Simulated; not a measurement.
# Ba2Gd2Cu2Se5Te, PBE: a self-consistent calculation at fixed positions

Program: an electronic-structure code (development build), plane waves with its own PAW datasets. The cell is a crystal's, with a point defect. It was generated, and needn't be a real material.

## Input

Lengths are in Å, energies in eV and positions fractional. Keys for the starting density, mixing and convergence are left out.

```yaml
crystal:
  lattice:
    - [4.286246, -0.011457, 0.027405]
    - [2.162146, -7.113892, 0.041615]
    - [-0.069884, 0.042869, -10.939254]
  atoms:
    - { symbol: Ba, position: [0.745732, 0.524127, 0.741637] }
    - { symbol: Ba, position: [0.282091, 0.509376, 0.236101] }
    - { symbol: Gd, position: [0.939368, 0.023959, 0.0067] }
    - { symbol: Gd, position: [0.036276, 0.035273, 0.502256] }
    - { symbol: Cu, position: [0.4764, 0.047098, 0.757063] }
    - { symbol: Cu, position: [0.52257, 0.945686, 0.241334] }
    - { symbol: Se, position: [0.384018, 0.253238, 0.940839] }
    - { symbol: Se, position: [0.619015, 0.745517, 0.443275] }
    - { symbol: Se, position: [0.631607, 0.688346, 0.05155] }
    - { symbol: Se, position: [0.392849, 0.266204, 0.567569] }
    - { symbol: Se, position: [0.068408, 0.869109, 0.745345] }
    - { symbol: Te, position: [0.961307, 0.138029, 0.250668] }
kpoints:
  mp_grid: { grid: [5, 3, 2], shift: [0.5, 0.5, 0.0] }
magnetization:
  spin_polarized: false
scf:
  occupations: { method: fermi_dirac }
  lower_state_search: "off"
hamiltonian:
  pseudopotentials: { kind: paw }
  xc: pbe
basis:
  ecutwfc: 420
```

## Result

- Free energy: -78141.6169 eV per cell, -6511.8014 eV per atom (its zero depends on the PAW datasets)
- Energy extrapolated to zero smearing: -78140.7404 eV per cell
- Valence electrons: 190
- k-points at the start of the run: 16
- Spin: not polarised

Electrons near each atom are the smooth valence density's integral over a sphere (radii in Å: Ba 1.40, Gd 1.40, Cu 1.40, Se 1.40, Te 1.40). The spheres may overlap, only waves up to 11 Å⁻¹ are summed, and the values aren't ionic charges.

| Atom | Electrons |
|---|---|
| Ba 1 | 7.32 |
| Ba 2 | 7.35 |
| Gd 3 | 15.89 |
| Gd 4 | 15.89 |
| Cu 5 | 18.49 |
| Cu 6 | 18.50 |
| Se 7 | 15.14 |
| Se 8 | 15.00 |
| Se 9 | 14.97 |
| Se 10 | 15.11 |
| Se 11 | 15.12 |
| Te 12 | 14.41 |

Long-wave Fourier components of the smooth valence density, as its integral over the cell times exp(-iG·r), in electrons:

| h k l | d, Å | Re | Im |
|---|---|---|---|
| 0 0 1 | 10.938 | 2.10 | 1.42 |
| 0 1 0 | 7.108 | 61.3 | -4.48 |
| 0 1 -1 | 5.981 | -12.2 | -2.33 |
| 0 1 1 | 5.939 | 7.22 | 1.64 |
| 0 0 2 | 5.469 | -4.12 | -5.00 |
| 0 1 -2 | 4.351 | -15.4 | -8.79 |
| 0 1 2 | 4.318 | -16.7 | -2.91 |
| 1 1 0 | 4.109 | -14.9 | -6.37 |
| 1 0 0 | 4.098 | -23.5 | 0.98 |
| 1 1 -1 | 3.865 | 22.3 | 7.43 |
| 1 0 -1 | 3.850 | -17.1 | 7.76 |
| 1 1 1 | 3.829 | -21.5 | 4.95 |
| 1 0 1 | 3.825 | 13.4 | 6.51 |
| 0 0 3 | 3.646 | -1.23 | -0.55 |

This state isn't known to be the ground state.
